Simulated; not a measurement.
# Al4C3, r2SCAN0: a self-consistent calculation at fixed positions

Program: an electronic-structure code (development build), plane waves with its own PAW datasets. The cell is strained, with displaced atoms. It was generated, and needn't be a real material.

## Input

Lengths are in Å, energies in eV and positions fractional. Keys for the starting density, mixing and convergence are left out.

```yaml
crystal:
  lattice:
    - [3.305328, -0.004317, 0.014853]
    - [-1.656403, 2.935644, -0.01462]
    - [-1.61676, 0.95921, 8.337299]
  atoms:
    - { symbol: Al, position: [0.132491, 0.889764, 0.378361] }
    - { symbol: Al, position: [0.883962, 0.118399, 0.61414] }
    - { symbol: C, position: [0.208684, 0.776629, 0.648354] }
    - { symbol: C, position: [0.791006, 0.238758, 0.351192] }
    - { symbol: Al, position: [0.276178, 0.694733, 0.876775] }
    - { symbol: Al, position: [0.695512, 0.291105, 0.116496] }
    - { symbol: C, position: [0.014279, 0.011144, 0.00256] }
kpoints:
  mp_grid: { grid: [4, 4, 1], shift: [0, 0, 0] }
magnetization:
  spin_polarized: false
scf:
  occupations: { method: fermi_dirac }
hamiltonian:
  pseudopotentials: { kind: paw }
  xc: r2scan0
basis:
  ecutwfc: 500
```

## Result

The hybrid ran on the mesh above. Its free energy and density were then corrected to a 6×6×2 mesh, by adding the change that an r2SCAN run showed between the two meshes.

- Free energy: -2917.0053 eV per cell, -416.7150 eV per atom (its zero depends on the PAW datasets)
- Valence electrons: 24
- k-points at the start of the run: 10
- Spin: not polarised

Electrons near each atom are the smooth valence density's integral over a sphere (radii in Å: Al 1.40, C 1.06). The spheres may overlap, only waves up to 11 Å⁻¹ are summed, and the values aren't ionic charges.

| Atom | Electrons |
|---|---|
| Al 1 | 3.03 |
| Al 2 | 3.04 |
| C 3 | 4.17 |
| C 4 | 4.17 |
| Al 5 | 2.62 |
| Al 6 | 2.65 |
| C 7 | 3.89 |

Long-wave Fourier components of the smooth valence density, as its integral over the cell times exp(-iG·r), in electrons:

| h k l | d, Å | Re | Im |
|---|---|---|---|
| 0 0 1 | 8.347 | -0.89 | -0.08 |
| 0 0 2 | 4.173 | 1.55 | -0.10 |
| 0 1 0 | 2.915 | 3.48 | -0.25 |
| 1 -1 -1 | 2.861 | 3.94 | 0.03 |
| 1 0 0 | 2.860 | 4.02 | -0.27 |
| 0 1 1 | 2.853 | -2.66 | -0.06 |
| 1 -1 0 | 2.816 | -2.71 | -0.32 |
| 1 0 -1 | 2.800 | -2.77 | -0.24 |
| 0 0 3 | 2.782 | 6.99 | -0.11 |
| 0 1 -1 | 2.661 | 5.19 | -0.27 |
| 1 0 1 | 2.619 | 4.64 | -0.19 |
| 1 -1 -2 | 2.608 | 4.64 | 0.18 |
| 0 1 2 | 2.526 | 5.27 | -0.43 |
| 1 -1 1 | 2.510 | 4.92 | 0.09 |

This state isn't known to be the ground state.
